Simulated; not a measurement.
# Pb2Ti2O6, r2SCAN: a self-consistent calculation at fixed positions

Program: an electronic-structure code (development build), plane waves with its own PAW datasets. The cell matches entry 2107523 of the Crystallography Open Database, at 0.970 times its volume per atom.

## Input

Lengths are in Å, energies in eV and positions fractional. Keys for the starting density, mixing and convergence are left out.

```yaml
crystal:
  lattice:
    - [3.87268047, 0.0, 0.0]
    - [0.0, 7.74536093, 0.0]
    - [0.0, 0.0, 4.08315976]
  atoms:
    - { symbol: Pb, position: [0.0, 0.0, 0.0] }
    - { symbol: Pb, position: [0.0, 0.5, 0.0] }
    - { symbol: Ti, position: [0.5, 0.25, 0.5347] }
    - { symbol: Ti, position: [0.5, 0.75, 0.5347] }
    - { symbol: O, position: [0.5, 0.25, 0.102] }
    - { symbol: O, position: [0.5, 0.75, 0.102] }
    - { symbol: O, position: [0.5, 0.0, 0.605] }
    - { symbol: O, position: [0.5, 0.5, 0.605] }
    - { symbol: O, position: [0.0, 0.25, 0.605] }
    - { symbol: O, position: [0.0, 0.75, 0.605] }
kpoints:
  mp_grid: { grid: [5, 3, 5], shift: [0.5, 0.5, 0.5] }
magnetization:
  spin_polarized: true
scf:
  occupations: { method: fermi_dirac, width: 0.0154 }
hamiltonian:
  pseudopotentials: { kind: paw }
  xc: r2scan
basis:
  ecutwfc: 500
```

## Result

- Free energy: -32271.7036 eV per cell, -3227.1704 eV per atom (its zero depends on the PAW datasets)
- Energy extrapolated to zero smearing: -32271.7036 eV per cell
- Valence electrons: 88
- k-points at the start of the run: 18
- Spin: collinear, with every site's spin moment under 0.01 μB

Electrons near each atom are the smooth valence density's integral over a sphere (radii in Å: Pb 1.40, Ti 1.40, O 0.95). The spheres may overlap, only waves up to 11 Å⁻¹ are summed, and the values aren't ionic charges.

| Atom | Electrons |
|---|---|
| Pb 1 | 11.84 |
| Pb 2 | 11.84 |
| Ti 3 | 12.13 |
| Ti 4 | 12.13 |
| O 5 | 5.75 |
| O 6 | 5.75 |
| O 7 | 5.77 |
| O 8 | 5.77 |
| O 9 | 5.77 |
| O 10 | 5.77 |

Long-wave Fourier components of the smooth valence density, as its integral over the cell times exp(-iG·r), in electrons:

| h k l | d, Å | Re | Im |
|---|---|---|---|
| 0 0 1 | 4.083 | -6.03 | 10.2 |
| 1 0 0 | 3.873 | -8.66 | 0.00 |
| 0 2 0 | 3.873 | -8.66 | 0.00 |
| 1 0 1 | 2.810 | 20.3 | 2.22 |
| 1 0 -1 | 2.810 | 20.3 | -2.22 |
| 0 2 1 | 2.810 | 20.3 | 2.22 |
| 0 2 -1 | 2.810 | 20.3 | -2.22 |
| 1 2 0 | 2.738 | 18.3 | 0.00 |
| 1 -2 0 | 2.738 | 18.3 | 0.00 |
| 1 2 1 | 2.274 | 16.9 | -10.8 |
| 1 2 -1 | 2.274 | 16.9 | 10.8 |
| 1 -2 1 | 2.274 | 16.9 | -10.8 |
| 1 -2 -1 | 2.274 | 16.9 | 10.8 |
| 0 0 2 | 2.042 | 22.6 | -22.4 |

This state isn't known to be the ground state.
